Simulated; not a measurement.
# NaSn2As2, a composed functional: a self-consistent calculation at fixed positions

Program: an electronic-structure code (development build), plane waves with its own PAW datasets. The cell matches entry 1008731 of the Crystallography Open Database, at 1.022 times its volume per atom.

## Input

Lengths are in Å, energies in eV and positions fractional. Keys for the starting density, mixing and convergence are left out.

```yaml
crystal:
  lattice:
    - [4.034695, 0.0, 0.0]
    - [-2.017347, 3.494151, 0.0]
    - [-2.017347, 1.164714, 9.259514]
  atoms:
    - { symbol: Na, position: [0.0, 0.0, 0.0] }
    - { symbol: Sn, position: [0.2103, 0.7897, 0.6309] }
    - { symbol: Sn, position: [0.7897, 0.2103, 0.3691] }
    - { symbol: As, position: [0.4074, 0.5926, 0.2222] }
    - { symbol: As, position: [0.5926, 0.4074, 0.7778] }
kpoints:
  mp_grid: { grid: [5, 5, 2], shift: [0.5, 0.5, 0.0] }
magnetization:
  spin_polarized: false
scf:
  occupations: { method: fermi_dirac }
  lower_state_search: "off"
hamiltonian:
  pseudopotentials: { kind: paw }
  xc: { exchange: { rpbe: 0.29, pbe: 0.71 }, correlation: pbe }
basis:
  ecutwfc: 420
```

## Result

- Free energy: -23257.5595 eV per cell, -4651.5119 eV per atom (its zero depends on the PAW datasets)
- Energy extrapolated to zero smearing: -23257.5305 eV per cell
- Valence electrons: 67
- k-points at the start of the run: 18
- Spin: not polarised

Electrons near each atom are the smooth valence density's integral over a sphere (radii in Å: Na 1.40, Sn 1.40, As 1.40). The spheres may overlap, only waves up to 11 Å⁻¹ are summed, and the values aren't ionic charges.

| Atom | Electrons |
|---|---|
| Na 1 | 8.23 |
| Sn 2 | 12.21 |
| Sn 3 | 12.21 |
| As 4 | 14.06 |
| As 5 | 14.06 |

Long-wave Fourier components of the smooth valence density, as its integral over the cell times exp(-iG·r), in electrons:

| h k l | d, Å | Re | Im |
|---|---|---|---|
| 0 0 1 | 9.259 | -4.22 | 0.00 |
| 0 0 2 | 4.630 | -17.4 | 0.00 |
| 0 1 0 | 3.467 | -6.91 | 0.00 |
| 1 0 0 | 3.467 | -6.91 | 0.00 |
| 1 -1 -1 | 3.467 | -6.91 | 0.00 |
| 0 1 1 | 3.389 | -0.19 | 0.00 |
| 1 0 -1 | 3.389 | -0.19 | 0.00 |
| 1 -1 0 | 3.389 | -0.17 | 0.00 |
| 0 1 -1 | 3.121 | 1.62 | 0.00 |
| 1 0 1 | 3.121 | 1.62 | 0.00 |
| 1 -1 -2 | 3.121 | 1.64 | 0.00 |
| 0 0 3 | 3.087 | 9.37 | 0.00 |
| 0 1 2 | 2.958 | 41.2 | 0.00 |
| 1 0 -2 | 2.958 | 41.2 | 0.00 |

This state isn't known to be the ground state.
